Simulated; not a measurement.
# CsHgF3, a composed functional: a self-consistent calculation at fixed positions

Program: an electronic-structure code (development build), plane waves with its own PAW datasets. The cell is a known structure type with other elements put in, then strained and with its atoms displaced. It was generated, and needn't be a real material.

## Input

Lengths are in Å, energies in eV and positions fractional. Keys for the starting density, mixing and convergence are left out.

```yaml
crystal:
  lattice:
    - [4.398821, -0.0428, -0.206634]
    - [-0.0428, 4.574492, 0.049147]
    - [-0.206634, 0.049147, 4.660791]
  atoms:
    - { symbol: Cs, position: [0.92996, 0.949818, 0.989897] }
    - { symbol: Hg, position: [0.449484, 0.457218, 0.572818] }
    - { symbol: F, position: [0.959781, 0.53392, 0.434881] }
    - { symbol: F, position: [0.496485, 0.939214, 0.529465] }
    - { symbol: F, position: [0.485394, 0.498292, 0.978159] }
kpoints:
  mp_grid: { grid: [4, 4, 4], shift: [0.5, 0.0, 0.0] }
magnetization:
  spin_polarized: false
scf:
  occupations: { method: cold, width: 0.0128 }
  lower_state_search: "off"
hamiltonian:
  pseudopotentials: { kind: paw }
  xc:
    exchange: { pbe: { weight: 1.0, kappa: 0.842, mu: 0.1289 } }
    correlation: pbe
basis:
  ecutwfc: 420
```

## Result

- Free energy: -21642.1981 eV per cell, -4328.4396 eV per atom (its zero depends on the PAW datasets)
- Energy extrapolated to zero smearing: -21642.1981 eV per cell
- Valence electrons: 50
- k-points at the start of the run: 32
- Spin: not polarised

Electrons near each atom are the smooth valence density's integral over a sphere (radii in Å: Cs 1.40, Hg 1.40, F 0.96). The spheres may overlap, only waves up to 11 Å⁻¹ are summed, and the values aren't ionic charges.

| Atom | Electrons |
|---|---|
| Cs 1 | 6.71 |
| Hg 2 | 18.70 |
| F 3 | 6.65 |
| F 4 | 6.66 |
| F 5 | 6.74 |

Long-wave Fourier components of the smooth valence density, as the integral over the cell of the density times exp(-iG·r), in electrons:

| h k l | d, Å | Re | Im |
|---|---|---|---|
| 0 0 1 | 4.645 | -14.8 | 6.91 |
| 0 1 0 | 4.573 | -16.9 | 1.12 |
| 1 0 0 | 4.385 | -16.6 | -1.78 |
| 1 0 -1 | 3.344 | 7.22 | 13.2 |
| 0 1 1 | 3.292 | 10.8 | -2.02 |
| 0 1 -1 | 3.227 | 7.34 | 3.93 |
| 1 -1 0 | 3.193 | 11.6 | 0.94 |
| 1 1 0 | 3.138 | 7.92 | 7.52 |
| 1 0 1 | 3.053 | 10.9 | -5.86 |
| 1 -1 -1 | 2.736 | 7.84 | -6.33 |
| 1 1 -1 | 2.664 | 10.2 | -7.48 |
| 1 1 1 | 2.540 | 4.79 | 4.41 |
| 1 -1 1 | 2.538 | 4.32 | 6.96 |
| 0 0 2 | 2.323 | 19.2 | -4.65 |

This state isn't known to be the ground state.
